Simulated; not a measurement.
# Hg4O4, PBE: a self-consistent calculation at fixed positions

Program: an electronic-structure code (development build), plane waves with its own PAW datasets. The cell matches entry 9012530 of the Crystallography Open Database, at 1.004 times its volume per atom.

## Input

Lengths are in Å, energies in eV and positions fractional. Keys for the starting density, mixing and convergence are left out.

```yaml
crystal:
  lattice:
    - [6.621152, 0.0, 0.0]
    - [0.0, 5.527689, 0.0]
    - [0.0, 0.0, 3.526295]
  atoms:
    - { symbol: Hg, position: [0.1136, 0.25, 0.2456] }
    - { symbol: Hg, position: [0.3864, 0.75, 0.7456] }
    - { symbol: Hg, position: [0.6136, 0.25, 0.2544] }
    - { symbol: Hg, position: [0.8864, 0.75, 0.7544] }
    - { symbol: O, position: [0.3592, 0.25, 0.5955] }
    - { symbol: O, position: [0.1408, 0.75, 0.0955] }
    - { symbol: O, position: [0.8592, 0.25, 0.9045] }
    - { symbol: O, position: [0.6408, 0.75, 0.4045] }
kpoints:
  mp_grid: { grid: [3, 3, 5], shift: [0.0, 0.0, 0.5] }
magnetization:
  spin_polarized: false
scf:
  occupations: { method: methfessel_paxton, width: 0.0234 }
  lower_state_search: "off"
hamiltonian:
  pseudopotentials: { kind: paw }
  xc: pbe
basis:
  ecutwfc: 420
```

## Result

- Free energy: -57515.9197 eV per cell, -7189.4900 eV per atom (its zero depends on the PAW datasets)
- Energy extrapolated to zero smearing: -57515.9197 eV per cell
- Valence electrons: 104
- k-points at the start of the run: 12
- Spin: not polarised

Electrons near each atom are the smooth valence density's integral over a sphere (radii in Å: Hg 1.40, O 0.95). The spheres may overlap, only waves up to 11 Å⁻¹ are summed, and the values aren't ionic charges.

| Atom | Electrons |
|---|---|
| Hg 1 | 18.65 |
| Hg 2 | 18.65 |
| Hg 3 | 18.65 |
| Hg 4 | 18.65 |
| O 5 | 5.57 |
| O 6 | 5.57 |
| O 7 | 5.57 |
| O 8 | 5.57 |

Long-wave Fourier components of the smooth valence density, as its integral over the cell times exp(-iG·r), in electrons:

| h k l | d, Å | Re | Im |
|---|---|---|---|
| 2 0 0 | 3.311 | 3.94 | 0.00 |
| 1 0 1 | 3.112 | 10.5 | 0.00 |
| 1 0 -1 | 3.112 | 10.5 | 0.00 |
| 0 1 1 | 2.973 | -39.4 | 0.00 |
| 0 1 -1 | 2.973 | 39.4 | 0.00 |
| 2 1 0 | 2.840 | -30.3 | 0.00 |
| 2 -1 0 | 2.840 | 30.3 | 0.00 |
| 0 2 0 | 2.764 | -62.8 | 0.00 |
| 1 1 1 | 2.712 | 9.61 | 0.00 |
| 1 1 -1 | 2.712 | 9.61 | 0.00 |
| 1 -1 1 | 2.712 | -9.61 | 0.00 |
| 1 -1 -1 | 2.712 | -9.61 | 0.00 |
| 2 0 1 | 2.414 | -48.5 | 0.00 |
| 2 0 -1 | 2.414 | 48.5 | 0.00 |

This state isn't known to be the ground state.
